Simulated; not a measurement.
# HSiCrCa, HSE06: a self-consistent calculation at fixed positions

Program: an electronic-structure code (development build), plane waves with its own PAW datasets. The cell is a known structure type with other elements put in, at an estimated volume. It was generated, and needn't be a real material.

## Input

Lengths are in Å, energies in eV and positions fractional. Keys for the starting density, mixing and convergence are left out.

```yaml
crystal:
  lattice:
    - [3.98160525, 0.0, 0.0]
    - [-1.99080263, 3.44817457, 0.0]
    - [0.0, 0.0, 4.6353276]
  atoms:
    - { symbol: H, position: [0.6667, 0.3333, 0.925] }
    - { symbol: Si, position: [0.3333, 0.6667, 0.4337] }
    - { symbol: Cr, position: [0.6667, 0.3333, 0.5568], spin: 3.0 }
    - { symbol: Ca, position: [0.0, 0.0, 0.0] }
kpoints:
  mp_grid: { grid: [2, 2, 2], shift: [0, 0, 0] }
magnetization:
  spin_polarized: true
scf:
  occupations: { method: cold, width: 0.0188 }
hamiltonian:
  pseudopotentials: { kind: paw }
  xc: hse06
basis:
  ecutwfc: 420
```

## Result

The hybrid ran on the mesh above. Its free energy and density were then corrected to a 5×5×4 mesh, by adding the change that a PBE run showed between the two meshes.

- Free energy: -5847.1965 eV per cell, -1461.7991 eV per atom (its zero depends on the PAW datasets)
- Valence electrons: 29
- k-points at the start of the run: 6
- Spin: collinear
- Total spin moment of the cell: about 2.9 μB

Electrons near each atom are the smooth valence density's integral over a sphere (radii in Å: H 0.66, Si 1.40, Cr 1.40, Ca 1.40). The spheres may overlap, only waves up to 11 Å⁻¹ are summed, and the values aren't ionic charges. The spin moments are the program's own, from other spheres that don't overlap.

| Atom | Electrons | Spin moment, μB |
|---|---|---|
| H 1 | 0.70 | -0.03 |
| Si 2 | 3.55 | -0.30 |
| Cr 3 | 13.53 | 2.41 |
| Ca 4 | 8.46 | 0.00 |

Long-wave Fourier components of the smooth valence density, as its integral over the cell times exp(-iG·r), in electrons:

| h k l | d, Å | Re | Im |
|---|---|---|---|
| 0 0 1 | 4.635 | -4.91 | 3.45 |
| 1 0 0 | 3.448 | -0.06 | 8.15 |
| 0 1 0 | 3.448 | -0.06 | -8.15 |
| 1 -1 0 | 3.448 | -0.09 | -8.16 |
| 1 0 1 | 2.767 | 6.17 | -7.56 |
| 1 0 -1 | 2.767 | 12.7 | -4.43 |
| 0 1 1 | 2.767 | 12.7 | 4.43 |
| 0 1 -1 | 2.767 | 6.17 | 7.56 |
| 1 -1 1 | 2.767 | 12.7 | 4.44 |
| 1 -1 -1 | 2.767 | 6.17 | 7.56 |
| 0 0 2 | 2.318 | 10.8 | -4.29 |
| 1 1 0 | 1.991 | 10.6 | 0.00 |
| 2 -1 0 | 1.991 | 10.6 | 0.00 |
| 1 -2 0 | 1.991 | 10.6 | 0.00 |

This state isn't known to be the ground state.
